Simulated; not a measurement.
# PrAl8Fe4, r2SCAN: a self-consistent calculation at fixed positions

Program: an electronic-structure code (development build), plane waves with its own PAW datasets. The cell is a known structure type with other elements put in, at an estimated volume. It was generated, and needn't be a real material.

## Input

Lengths are in Å, energies in eV and positions fractional. Keys for the starting density, mixing and convergence are left out.

```yaml
crystal:
  lattice:
    - [0.0, 0.0, 5.180148]
    - [4.480473, -4.480473, 2.590074]
    - [4.480473, 4.480473, -2.590074]
  atoms:
    - { symbol: Pr, position: [0.0, 0.0, 0.0] }
    - { symbol: Al, position: [0.5, 0.7807, 0.7807] }
    - { symbol: Al, position: [0.2807, 0.2193, 0.7807] }
    - { symbol: Al, position: [0.5, 0.2193, 0.2193] }
    - { symbol: Al, position: [0.7193, 0.7807, 0.2193] }
    - { symbol: Al, position: [0.0, 0.34049, 0.34049] }
    - { symbol: Al, position: [0.34049, 0.65951, 0.34049] }
    - { symbol: Al, position: [0.0, 0.65951, 0.65951] }
    - { symbol: Al, position: [0.65951, 0.34049, 0.65951] }
    - { symbol: Fe, position: [0.5, 0.0, 0.5] }
    - { symbol: Fe, position: [0.5, 0.5, 0.0] }
    - { symbol: Fe, position: [0.0, 0.0, 0.5] }
    - { symbol: Fe, position: [0.0, 0.5, 0.0] }
kpoints:
  mp_grid: { grid: [4, 3, 3], shift: [0.5, 0.5, 0.5] }
magnetization:
  spin_polarized: false
scf:
  occupations: { method: fermi_dirac }
  lower_state_search: standard
hamiltonian:
  pseudopotentials: { kind: paw }
  xc: r2scan
basis:
  ecutwfc: 500
```

## Result

- Free energy: -29216.0881 eV per cell, -2247.3914 eV per atom (its zero depends on the PAW datasets)
- Energy extrapolated to zero smearing: -29215.7300 eV per cell
- Valence electrons: 101
- k-points at the start of the run: 12
- Spin: not polarised

Electrons near each atom are the smooth valence density's integral over a sphere (radii in Å: Pr 1.40, Al 1.40, Fe 1.40). The spheres may overlap, only waves up to 11 Å⁻¹ are summed, and the values aren't ionic charges.

| Atom | Electrons |
|---|---|
| Pr 1 | 10.42 |
| Al 2 | 2.25 |
| Al 3 | 2.25 |
| Al 4 | 2.25 |
| Al 5 | 2.25 |
| Al 6 | 2.10 |
| Al 7 | 2.10 |
| Al 8 | 2.10 |
| Al 9 | 2.10 |
| Fe 10 | 15.78 |
| Fe 11 | 15.78 |
| Fe 12 | 15.78 |
| Fe 13 | 15.78 |

Long-wave Fourier components of the smooth valence density, as its integral over the cell times exp(-iG·r), in electrons:

| h k l | d, Å | Re | Im |
|---|---|---|---|
| 0 0 1 | 6.336 | 7.60 | 0.00 |
| 0 1 0 | 6.336 | 7.60 | 0.00 |
| 1 0 0 | 4.485 | 6.46 | 0.00 |
| 1 0 -1 | 4.485 | 6.46 | 0.00 |
| 1 1 0 | 4.485 | 6.46 | 0.00 |
| 1 1 -1 | 4.485 | 6.47 | 0.00 |
| 0 1 1 | 4.481 | -44.3 | 0.00 |
| 0 1 -1 | 4.481 | -44.3 | 0.00 |
| 1 0 1 | 3.170 | 5.68 | 0.00 |
| 1 0 -2 | 3.170 | 5.68 | 0.00 |
| 1 1 1 | 3.170 | 5.68 | 0.00 |
| 1 1 -2 | 3.170 | 5.68 | 0.00 |
| 1 2 0 | 3.170 | 5.68 | 0.00 |
| 1 2 -1 | 3.170 | 5.68 | 0.00 |

This state isn't known to be the ground state.
